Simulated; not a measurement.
# Ba4Bi4Zn2, PBE: a self-consistent calculation at fixed positions

Program: an electronic-structure code (development build), plane waves with its own PAW datasets. The cell is strained, with displaced atoms. It was generated, and needn't be a real material.

## Input

Lengths are in Å, energies in eV and positions fractional. Keys for the starting density, mixing and convergence are left out.

```yaml
crystal:
  lattice:
    - [0.209114, 0.126738, 7.121061]
    - [7.177707, -3.510483, 3.706737]
    - [7.115693, 3.799937, -3.284172]
  atoms:
    - { symbol: Ba, position: [0.365723, 0.006382, 0.704824], spin: 0.1 }
    - { symbol: Ba, position: [0.691692, 0.92338, 0.328849], spin: 0.1 }
    - { symbol: Ba, position: [0.230767, 0.620354, 0.047753], spin: 0.1 }
    - { symbol: Ba, position: [0.722095, 0.408425, 0.8695], spin: 0.1 }
    - { symbol: Bi, position: [0.286576, 0.800028, 0.470413], spin: 0.1 }
    - { symbol: Bi, position: [0.769309, 0.167589, 0.580753], spin: 0.1 }
    - { symbol: Bi, position: [0.161419, 0.446255, 0.795905], spin: 0.1 }
    - { symbol: Bi, position: [0.876871, 0.552752, 0.217706], spin: 0.1 }
    - { symbol: Zn, position: [0.282664, 0.503248, 0.502245], spin: 0.1 }
    - { symbol: Zn, position: [0.663837, 0.503251, 0.48003], spin: 0.1 }
kpoints:
  mp_grid: { grid: [4, 3, 3], shift: [0.0, 0.0, 0.0] }
magnetization:
  spin_polarized: true
scf:
  occupations: { method: fermi_dirac, width: 0.0589 }
hamiltonian:
  pseudopotentials: { kind: paw }
  xc: pbe
basis:
  ecutwfc: 420
total_charge: -1.0
```

## Result

- Free energy: -80018.4999 eV per cell, -8001.8500 eV per atom (its zero depends on the PAW datasets)
- Energy extrapolated to zero smearing: -80018.4756 eV per cell
- Valence electrons: 125
- k-points at the start of the run: 19
- Spin: collinear, with every site's spin moment under 0.01 μB

Electrons near each atom are the smooth valence density's integral over a sphere (radii in Å: Ba 1.40, Bi 1.40, Zn 1.40). The spheres may overlap, only waves up to 11 Å⁻¹ are summed, and the values aren't ionic charges.

| Atom | Electrons |
|---|---|
| Ba 1 | 7.40 |
| Ba 2 | 7.38 |
| Ba 3 | 7.42 |
| Ba 4 | 7.49 |
| Bi 5 | 13.13 |
| Bi 6 | 13.04 |
| Bi 7 | 13.00 |
| Bi 8 | 12.96 |
| Zn 9 | 11.31 |
| Zn 10 | 11.36 |

Long-wave Fourier components of the smooth valence density, as its integral over the cell times exp(-iG·r), in electrons:

| h k l | d, Å | Re | Im |
|---|---|---|---|
| 0 1 1 | 7.133 | 15.4 | -0.39 |
| 0 0 1 | 6.696 | -33.0 | 6.48 |
| 1 1 0 | 6.515 | 7.80 | 2.15 |
| 0 1 0 | 6.488 | -33.7 | 5.70 |
| 1 0 -1 | 6.221 | -0.23 | 1.61 |
| 1 0 0 | 5.224 | -0.97 | -1.63 |
| 1 1 -1 | 5.052 | -18.0 | -3.54 |
| 1 1 1 | 4.362 | -24.4 | 8.55 |
| 1 2 0 | 4.152 | 10.1 | -4.90 |
| 1 0 -2 | 4.094 | -18.7 | -4.77 |
| 1 -1 -1 | 4.082 | 14.5 | -1.95 |
| 0 1 2 | 4.077 | -11.2 | -1.33 |
| 1 2 1 | 4.063 | 5.26 | 0.42 |
| 0 2 1 | 3.937 | -11.3 | 1.07 |

This state isn't known to be the ground state.
